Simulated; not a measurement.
# Se4SnCdCu2, r2SCAN: a self-consistent calculation at fixed positions

Program: an electronic-structure code (development build), plane waves with its own PAW datasets. The cell is strained, with displaced atoms. It was generated, and needn't be a real material.

## Input

Lengths are in Å, energies in eV and positions fractional. Keys for the starting density, mixing and convergence are left out.

```yaml
crystal:
  lattice:
    - [-0.153733, 5.893984, 0.217203]
    - [5.878693, -0.153733, -0.161933]
    - [3.020755, 2.657828, -5.822914]
  atoms:
    - { symbol: Se, position: [0.396379, 0.397651, 0.730716] }
    - { symbol: Se, position: [0.612816, 0.104632, 0.275288] }
    - { symbol: Se, position: [0.866773, 0.884933, 0.733371] }
    - { symbol: Se, position: [0.129813, 0.568646, 0.267199] }
    - { symbol: Sn, position: [0.494736, 0.467032, 0.024742] }
    - { symbol: Cd, position: [0.996727, 0.984939, 0.998707] }
    - { symbol: Cu, position: [0.757725, 0.217846, 0.517401] }
    - { symbol: Cu, position: [0.255561, 0.73532, 0.495951] }
kpoints:
  mp_grid: { grid: [4, 4, 3], shift: [0.0, 0.0, 0.5] }
magnetization:
  spin_polarized: false
scf:
  occupations: { method: fermi_dirac, width: 0.0118 }
  lower_state_search: "off"
hamiltonian:
  pseudopotentials: { kind: paw }
  xc: r2scan
basis:
  ecutwfc: 500
```

## Result

- Free energy: -49484.6369 eV per cell, -6185.5796 eV per atom (its zero depends on the PAW datasets)
- Energy extrapolated to zero smearing: -49484.6369 eV per cell
- Valence electrons: 136
- k-points at the start of the run: 26
- Spin: not polarised

Electrons near each atom are the smooth valence density's integral over a sphere (radii in Å: Se 1.40, Sn 1.40, Cd 1.40, Cu 1.40). The spheres may overlap, only waves up to 11 Å⁻¹ are summed, and the values aren't ionic charges.

| Atom | Electrons |
|---|---|
| Se 1 | 15.11 |
| Se 2 | 15.19 |
| Se 3 | 15.23 |
| Se 4 | 15.13 |
| Sn 5 | 12.33 |
| Cd 6 | 18.71 |
| Cu 7 | 18.67 |
| Cu 8 | 18.44 |

Long-wave Fourier components of the smooth valence density, as its integral over the cell times exp(-iG·r), in electrons:

| h k l | d, Å | Re | Im |
|---|---|---|---|
| 0 0 1 | 5.833 | -12.8 | -0.06 |
| 1 0 0 | 5.405 | 3.41 | 0.78 |
| 0 1 1 | 5.354 | 2.70 | 3.04 |
| 0 1 0 | 5.136 | 5.67 | -2.20 |
| 1 0 1 | 5.105 | 1.48 | 0.90 |
| 1 -1 0 | 4.258 | -5.43 | 10.4 |
| 1 1 1 | 4.053 | -7.07 | 4.82 |
| 1 -1 -1 | 3.595 | 51.8 | -53.9 |
| 1 0 -1 | 3.354 | 11.0 | -1.15 |
| 1 1 0 | 3.349 | 50.4 | 52.2 |
| 0 1 2 | 3.321 | 6.31 | 4.64 |
| 1 1 2 | 3.308 | 54.9 | -44.0 |
| 1 -1 1 | 3.302 | 55.7 | 33.6 |
| 0 1 -1 | 3.167 | 5.16 | -2.69 |

This state isn't known to be the ground state.
